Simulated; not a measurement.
# Ni2P2, PBEsol +U: a self-consistent calculation at fixed positions

Program: an electronic-structure code (development build), plane waves with its own PAW datasets. The cell is a known structure type with other elements put in, at an estimated volume. It was generated, and needn't be a real material.

## Input

Lengths are in Å, energies in eV and positions fractional. Keys for the starting density, mixing and convergence are left out.

```yaml
crystal:
  lattice:
    - [2.49347724, 2.49347724, 0.0]
    - [-2.49347724, 2.49347724, 0.0]
    - [0.0, 0.0, 4.98695448]
  atoms:
    - { symbol: Ni, position: [0.0, 0.0, 0.0], spin: 3.0 }
    - { symbol: Ni, position: [0.5, 0.5, 0.5], spin: 3.0 }
    - { symbol: P, position: [0.0, 0.0, 0.5] }
    - { symbol: P, position: [0.5, 0.5, 0.0] }
kpoints:
  mp_grid: { grid: [5, 5, 4], shift: [0.5, 0.5, 0.0] }
magnetization:
  spin_polarized: true
scf:
  occupations: { method: fermi_dirac }
hamiltonian:
  pseudopotentials: { kind: paw }
  xc: pbesol
  hubbard:
    projectors: all-electron-ortho-atomic
    sites: [{ species: Ni, l: d, u_eff: 6.22 }]
basis:
  ecutwfc: 420
```

## Result

- Free energy: -13084.4579 eV per cell, -3271.1145 eV per atom (its zero depends on the PAW datasets)
- Energy extrapolated to zero smearing: -13084.4283 eV per cell
- Valence electrons: 46
- k-points at the start of the run: 51 (the crystal's symmetry wasn't imposed)
- Spin: collinear
- Total spin moment of the cell: about 1.3 μB

Electrons near each atom are the smooth valence density's integral over a sphere (radii in Å: Ni 1.38, P 1.39). The spheres may overlap, only waves up to 11 Å⁻¹ are summed, and the values aren't ionic charges. The spin moments are the program's own, from other spheres that don't overlap.

| Atom | Electrons | Spin moment, μB |
|---|---|---|
| Ni 1 | 17.60 | 0.86 |
| Ni 2 | 17.60 | 0.88 |
| P 3 | 4.33 | -0.08 |
| P 4 | 4.38 | -0.20 |

Long-wave Fourier components of the smooth valence density, as the integral over the cell of the density times exp(-iG·r), in electrons:

| h k l | d, Å | Re | Im |
|---|---|---|---|
| 0 1 1 | 2.879 | 23.6 | 0.00 |
| 0 1 -1 | 2.879 | 23.6 | 0.00 |
| 1 0 1 | 2.879 | 23.6 | 0.00 |
| 1 0 -1 | 2.879 | 23.6 | 0.00 |
| 1 1 0 | 2.494 | 26.5 | 0.00 |
| 0 0 2 | 2.494 | 26.5 | 0.00 |
| 1 -1 0 | 2.494 | 26.5 | 0.00 |
| 1 1 1 | 2.230 | 0.07 | 0.00 |
| 1 1 -1 | 2.230 | 0.07 | 0.00 |
| 1 -1 1 | 2.230 | -0.02 | 0.00 |
| 1 -1 -1 | 2.230 | -0.02 | 0.00 |
| 0 1 2 | 2.036 | -0.05 | 0.00 |
| 0 1 -2 | 2.036 | -0.05 | 0.00 |
| 1 0 2 | 2.036 | -0.05 | 0.00 |

This state isn't known to be the ground state.
